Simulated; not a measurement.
# Cu2F6Nb2N2, a composed functional: a self-consistent calculation at fixed positions

Program: an electronic-structure code (development build), plane waves with its own PAW datasets. The cell is a known structure type with other elements put in, at an estimated volume. It was generated, and needn't be a real material.

## Input

Lengths are in Å, energies in eV and positions fractional. Keys for the starting density, mixing and convergence are left out.

```yaml
crystal:
  lattice:
    - [3.811335, 5.743341, 0.0]
    - [-3.846285, 5.743341, 0.0]
    - [0.331044, 0.438072, 3.909632]
  atoms:
    - { symbol: Cu, position: [0.6478, 0.8063, 0.2875] }
    - { symbol: Cu, position: [0.3522, 0.1937, 0.7125] }
    - { symbol: F, position: [0.3049, 0.4942, 0.7178] }
    - { symbol: F, position: [0.6951, 0.5058, 0.2822] }
    - { symbol: F, position: [0.396, 0.8862, 0.6806] }
    - { symbol: F, position: [0.604, 0.1138, 0.3194] }
    - { symbol: Nb, position: [0.1629, 0.7815, 0.7345] }
    - { symbol: Nb, position: [0.8371, 0.2185, 0.2655] }
    - { symbol: F, position: [0.079, 0.8547, 0.2483] }
    - { symbol: F, position: [0.921, 0.1453, 0.7517] }
    - { symbol: "N", position: [0.848, 0.7577, 0.8282] }
    - { symbol: "N", position: [0.152, 0.2423, 0.1718] }
kpoints:
  mp_grid: { grid: [3, 3, 5], shift: [0.5, 0.0, 0.0] }
magnetization:
  spin_polarized: false
scf:
  occupations: { method: fermi_dirac, width: 0.024 }
  lower_state_search: "off"
hamiltonian:
  pseudopotentials: { kind: paw }
  xc: { exchange: r2scan, correlation: pbe }
basis:
  ecutwfc: 500
```

## Result

- Free energy: -28011.7145 eV per cell, -2334.3095 eV per atom (its zero depends on the PAW datasets)
- Energy extrapolated to zero smearing: -28011.7136 eV per cell
- Valence electrons: 116
- k-points at the start of the run: 23
- Spin: not polarised

Electrons near each atom are the smooth valence density's integral over a sphere (radii in Å: Cu 1.40, F 0.96, Nb 1.40, N 1.02). The spheres may overlap, only waves up to 11 Å⁻¹ are summed, and the values aren't ionic charges.

| Atom | Electrons |
|---|---|
| Cu 1 | 18.51 |
| Cu 2 | 18.51 |
| F 3 | 6.82 |
| F 4 | 6.82 |
| F 5 | 6.81 |
| F 6 | 6.81 |
| Nb 7 | 11.63 |
| Nb 8 | 11.63 |
| F 9 | 6.82 |
| F 10 | 6.82 |
| N 11 | 4.54 |
| N 12 | 4.54 |

Long-wave Fourier components of the smooth valence density, as its integral over the cell times exp(-iG·r), in electrons:

| h k l | d, Å | Re | Im |
|---|---|---|---|
| 0 1 0 | 6.380 | 21.8 | 0.00 |
| 1 0 0 | 6.307 | -7.72 | 0.00 |
| 1 1 0 | 5.708 | -8.42 | 0.00 |
| 0 0 1 | 3.910 | -12.5 | 0.00 |
| 1 -1 0 | 3.815 | 6.45 | 0.00 |
| 1 0 1 | 3.538 | 53.9 | 0.00 |
| 1 2 0 | 3.422 | -4.03 | 0.00 |
| 1 1 1 | 3.407 | -10.8 | 0.00 |
| 2 1 0 | 3.388 | 44.2 | 0.00 |
| 0 1 -1 | 3.346 | -12.8 | 0.00 |
| 0 1 1 | 3.321 | 5.36 | 0.00 |
| 0 2 0 | 3.190 | -33.0 | 0.00 |
| 2 0 0 | 3.154 | -16.4 | 0.00 |
| 1 0 -1 | 3.143 | -31.0 | 0.00 |

This state isn't known to be the ground state.
